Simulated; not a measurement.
# HfS2Na, PBE: a self-consistent calculation at fixed positions

Program: an electronic-structure code (development build), plane waves with its own PAW datasets. The cell is a known structure type with other elements put in, then strained and with its atoms displaced. It was generated, and needn't be a real material.

## Input

Lengths are in Å, energies in eV and positions fractional. Keys for the starting density, mixing and convergence are left out.

```yaml
crystal:
  lattice:
    - [1.865052, 3.340692, -0.01878]
    - [-1.983622, 3.409148, -0.059104]
    - [0.107661, -2.325926, 6.584534]
  atoms:
    - { symbol: Hf, position: [0.983715, 0.983685, 0.978009] }
    - { symbol: S, position: [0.266747, 0.20313, 0.766862] }
    - { symbol: S, position: [0.793825, 0.691261, 0.259183] }
    - { symbol: Na, position: [0.45569, 0.520299, 0.498997] }
kpoints:
  mp_grid: { grid: [6, 5, 3], shift: [0.0, 0.0, 0.0] }
magnetization:
  spin_polarized: false
scf:
  occupations: { method: fermi_dirac, width: 0.1464 }
  lower_state_search: "off"
hamiltonian:
  pseudopotentials: { kind: paw }
  xc: pbe
basis:
  ecutwfc: 420
```

## Result

- Free energy: -19016.8039 eV per cell, -4754.2010 eV per atom (its zero depends on the PAW datasets)
- Energy extrapolated to zero smearing: -19016.7330 eV per cell
- Valence electrons: 47
- k-points at the start of the run: 46
- Spin: not polarised

Electrons near each atom are the smooth valence density's integral over a sphere (radii in Å: Hf 1.40, S 1.32, Na 1.40). The spheres may overlap, only waves up to 11 Å⁻¹ are summed, and the values aren't ionic charges.

| Atom | Electrons |
|---|---|
| Hf 1 | 23.73 |
| S 2 | 5.45 |
| S 3 | 5.30 |
| Na 4 | 8.39 |

Long-wave Fourier components of the smooth valence density, as its integral over the cell times exp(-iG·r), in electrons:

| h k l | d, Å | Re | Im |
|---|---|---|---|
| 0 0 1 | 6.556 | 15.2 | 3.09 |
| 1 1 -1 | 3.337 | 11.1 | 0.11 |
| 0 1 0 | 3.327 | 11.2 | 2.70 |
| 0 0 2 | 3.278 | 18.4 | 6.12 |
| 1 0 0 | 3.250 | 12.0 | -0.12 |
| 0 1 -1 | 3.236 | 19.4 | -4.06 |
| 1 1 0 | 3.168 | 18.5 | 3.84 |
| 1 0 -1 | 3.116 | 18.6 | 1.82 |
| 1 1 -2 | 2.811 | 27.4 | 1.09 |
| 0 1 1 | 2.755 | 26.5 | 4.23 |
| 1 0 1 | 2.744 | 26.2 | 4.50 |
| 0 1 -2 | 2.607 | 9.17 | -1.88 |
| 1 1 1 | 2.532 | 8.39 | 4.16 |
| 1 0 -2 | 2.517 | 8.57 | -4.21 |

This state isn't known to be the ground state.
